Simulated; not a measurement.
# MgAuSn, PBE: a self-consistent calculation at fixed positions

Program: an electronic-structure code (development build), plane waves with its own PAW datasets. The cell is a crystal's, with a point defect. It was generated, and needn't be a real material.

## Input

Lengths are in Å, energies in eV and positions fractional. Keys for the starting density, mixing and convergence are left out.

```yaml
crystal:
  lattice:
    - [-0.103272, 3.156162, 3.18485]
    - [3.198878, -0.059931, 3.141509]
    - [3.255601, 3.169544, -0.116655]
  atoms:
    - { symbol: Mg, position: [0.475406, 0.466148, 0.507509] }
    - { symbol: Au, position: [0.278534, 0.20996, 0.239682] }
    - { symbol: Sn, position: [0.075329, 0.961143, 0.982369] }
kpoints:
  mp_grid: { grid: [5, 5, 5], shift: [0.5, 0.0, 0.5] }
magnetization:
  spin_polarized: false
scf:
  occupations: { method: fermi_dirac }
  lower_state_search: "off"
hamiltonian:
  pseudopotentials: { kind: paw }
  xc: pbe
basis:
  ecutwfc: 420
```

## Result

- Free energy: -21098.3311 eV per cell, -7032.7770 eV per atom (its zero depends on the PAW datasets)
- Energy extrapolated to zero smearing: -21098.3147 eV per cell
- Valence electrons: 43
- k-points at the start of the run: 63
- Spin: not polarised

Electrons near each atom are the smooth valence density's integral over a sphere (radii in Å: Mg 1.40, Au 1.40, Sn 1.40). The spheres may overlap, only waves up to 11 Å⁻¹ are summed, and the values aren't ionic charges.

| Atom | Electrons |
|---|---|
| Mg 1 | 9.00 |
| Au 2 | 18.04 |
| Sn 3 | 12.33 |

Long-wave Fourier components of the smooth valence density, as its integral over the cell times exp(-iG·r), in electrons:

| h k l | d, Å | Re | Im |
|---|---|---|---|
| 0 0 1 | 3.801 | 2.78 | -12.4 |
| 1 0 0 | 3.778 | -1.54 | -19.3 |
| 0 1 0 | 3.715 | 5.16 | -12.6 |
| 1 1 1 | 3.623 | 0.25 | 9.84 |
| 0 1 1 | 3.276 | 3.47 | 0.33 |
| 1 1 0 | 3.218 | 2.80 | -0.21 |
| 1 0 1 | 3.192 | 2.97 | -0.82 |
| 1 0 -1 | 2.354 | 20.2 | -4.40 |
| 1 -1 0 | 2.304 | 18.8 | -8.07 |
| 0 1 -1 | 2.293 | 20.5 | 4.00 |
| 1 1 2 | 2.269 | 20.3 | 3.33 |
| 1 2 1 | 2.241 | 18.9 | 7.02 |
| 2 1 1 | 2.240 | 18.8 | -0.88 |
| 1 -1 -1 | 1.999 | 1.06 | 2.27 |

This state isn't known to be the ground state.
